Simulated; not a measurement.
# Mn2O5Y3Br2, PBE with spin-orbit coupling: a self-consistent calculation at fixed positions

Program: an electronic-structure code (development build), plane waves with its own PAW datasets. The cell is a known structure type with other elements put in, then strained and with its atoms displaced. It was generated, and needn't be a real material.

## Input

Lengths are in Å, energies in eV and positions fractional. Keys for the starting density, mixing and convergence are left out.

```yaml
crystal:
  lattice:
    - [0.019585, 3.824863, 0.082015]
    - [3.794879, 0.019585, -0.066797]
    - [2.121869, 1.65869, -12.260346]
  atoms:
    - { symbol: Mn, position: [0.459033, 0.419369, 0.156483] }
    - { symbol: Mn, position: [0.523747, 0.584264, 0.863603] }
    - { symbol: O, position: [0.055256, 0.555256, 0.831906] }
    - { symbol: O, position: [0.626832, 0.051155, 0.845058] }
    - { symbol: O, position: [0.924473, 0.410919, 0.164061] }
    - { symbol: O, position: [0.406643, 0.952853, 0.164617] }
    - { symbol: "Y", position: [0.143839, 0.098781, 0.70113] }
    - { symbol: "Y", position: [0.874381, 0.858236, 0.285365] }
    - { symbol: Br, position: [0.332111, 0.332179, 0.395566] }
    - { symbol: Br, position: [0.67693, 0.718076, 0.600111] }
    - { symbol: "Y", position: [0.995115, 0.968143, 0.007285] }
    - { symbol: O, position: [0.496273, 0.495724, 0.999045] }
kpoints:
  mp_grid: { grid: [5, 5, 2], shift: [0.5, 0.5, 0.5] }
magnetization:
  noncollinear: true
  spin_orbit: true
scf:
  occupations: { method: fermi_dirac }
hamiltonian:
  pseudopotentials: { kind: paw_fr }
  xc: pbe
basis:
  ecutwfc: 420
```

## Result

- Free energy: -27759.0317 eV per cell, -2313.2526 eV per atom (its zero depends on the PAW datasets)
- Energy extrapolated to zero smearing: -27758.8499 eV per cell
- Valence electrons: 107
- k-points at the start of the run: 25
- Spin: spinor wavefunctions, with every site's spin moment under 0.01 μB

Electrons near each atom are the smooth valence density's integral over a sphere (radii in Å: Mn 1.40, O 0.95, Y 1.40, Br 1.40). The spheres may overlap, only waves up to 11 Å⁻¹ are summed, and the values aren't ionic charges.

| Atom | Electrons |
|---|---|
| Mn 1 | 16.03 |
| Mn 2 | 16.35 |
| O 3 | 5.69 |
| O 4 | 5.71 |
| O 5 | 5.77 |
| O 6 | 5.77 |
| Y 7 | 8.88 |
| Y 8 | 8.97 |
| Br 9 | 6.17 |
| Br 10 | 6.18 |
| Y 11 | 8.74 |
| O 12 | 5.82 |

Long-wave Fourier components of the smooth valence density, as its integral over the cell times exp(-iG·r), in electrons:

| h k l | d, Å | Re | Im |
|---|---|---|---|
| 0 0 1 | 12.254 | 30.2 | -2.05 |
| 0 0 2 | 6.127 | -15.2 | -0.89 |
| 0 0 3 | 4.085 | -17.8 | 5.32 |
| 1 0 0 | 3.801 | -14.9 | -0.16 |
| 0 1 1 | 3.769 | -16.7 | 2.62 |
| 1 0 1 | 3.752 | -11.5 | 1.77 |
| 0 1 0 | 3.728 | -11.6 | 2.07 |
| 1 0 -1 | 3.521 | -10.5 | -0.02 |
| 0 1 2 | 3.488 | -10.8 | -1.95 |
| 1 0 2 | 3.406 | -7.09 | -0.63 |
| 0 1 -1 | 3.395 | -4.51 | -0.85 |
| 1 0 -2 | 3.079 | 3.14 | 2.28 |
| 0 0 4 | 3.063 | -17.8 | 4.76 |
| 0 1 3 | 3.053 | 7.93 | 0.42 |

A later search on this cell and these settings reached a state 74 meV per atom lower, so the state above isn't the ground state.
